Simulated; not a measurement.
# ZrO, HSE06: a self-consistent calculation at fixed positions

Program: an electronic-structure code (development build), plane waves with its own PAW datasets. The cell is a known structure type with other elements put in, at an estimated volume. It was generated, and needn't be a real material.

## Input

Lengths are in Å, energies in eV and positions fractional. Keys for the starting density, mixing and convergence are left out.

```yaml
crystal:
  lattice:
    - [0.0, 2.364943, 2.364943]
    - [2.364943, 0.0, 2.364943]
    - [2.364943, 2.364943, 0.0]
  atoms:
    - { symbol: Zr, position: [0.0, 0.0, 0.0] }
    - { symbol: O, position: [0.5, 0.5, 0.5] }
kpoints:
  mp_grid: { grid: [4, 4, 4], shift: [0, 0, 0] }
magnetization:
  spin_polarized: false
scf:
  occupations: { method: fermi_dirac }
hamiltonian:
  pseudopotentials: { kind: paw }
  xc: hse06
basis:
  ecutwfc: 420
```

## Result

The hybrid ran on the mesh above. Its free energy and density were then corrected to a 7×7×7 mesh, by adding the change that a PBE run showed between the two meshes.

- Free energy: -4755.1495 eV per cell, -2377.5747 eV per atom (its zero depends on the PAW datasets)
- Valence electrons: 18
- k-points at the start of the run: 8
- Spin: not polarised

Electrons near each atom are the smooth valence density's integral over a sphere (radii in Å: Zr 1.40, O 0.95). The spheres may overlap, only waves up to 11 Å⁻¹ are summed, and the values aren't ionic charges.

| Atom | Electrons |
|---|---|
| Zr 1 | 10.06 |
| O 2 | 5.71 |

Long-wave Fourier components of the smooth valence density, as its integral over the cell times exp(-iG·r), in electrons:

| h k l | d, Å | Re | Im |
|---|---|---|---|
| 0 1 0 | 2.731 | 1.09 | 0.00 |
| 1 0 0 | 2.731 | 1.09 | 0.00 |
| 1 1 1 | 2.731 | 1.09 | 0.00 |
| 0 0 1 | 2.731 | 1.09 | 0.00 |
| 0 1 1 | 2.365 | 7.90 | 0.00 |
| 1 0 1 | 2.365 | 7.90 | 0.00 |
| 1 1 0 | 2.365 | 7.90 | 0.00 |
| 1 -1 0 | 1.672 | 4.29 | 0.00 |
| 0 1 -1 | 1.672 | 4.29 | 0.00 |
| 1 0 -1 | 1.672 | 4.29 | 0.00 |
| 1 2 1 | 1.672 | 4.29 | 0.00 |
| 2 1 1 | 1.672 | 4.29 | 0.00 |
| 1 1 2 | 1.672 | 4.29 | 0.00 |
| 0 2 1 | 1.426 | -0.44 | 0.00 |

This state isn't known to be the ground state.
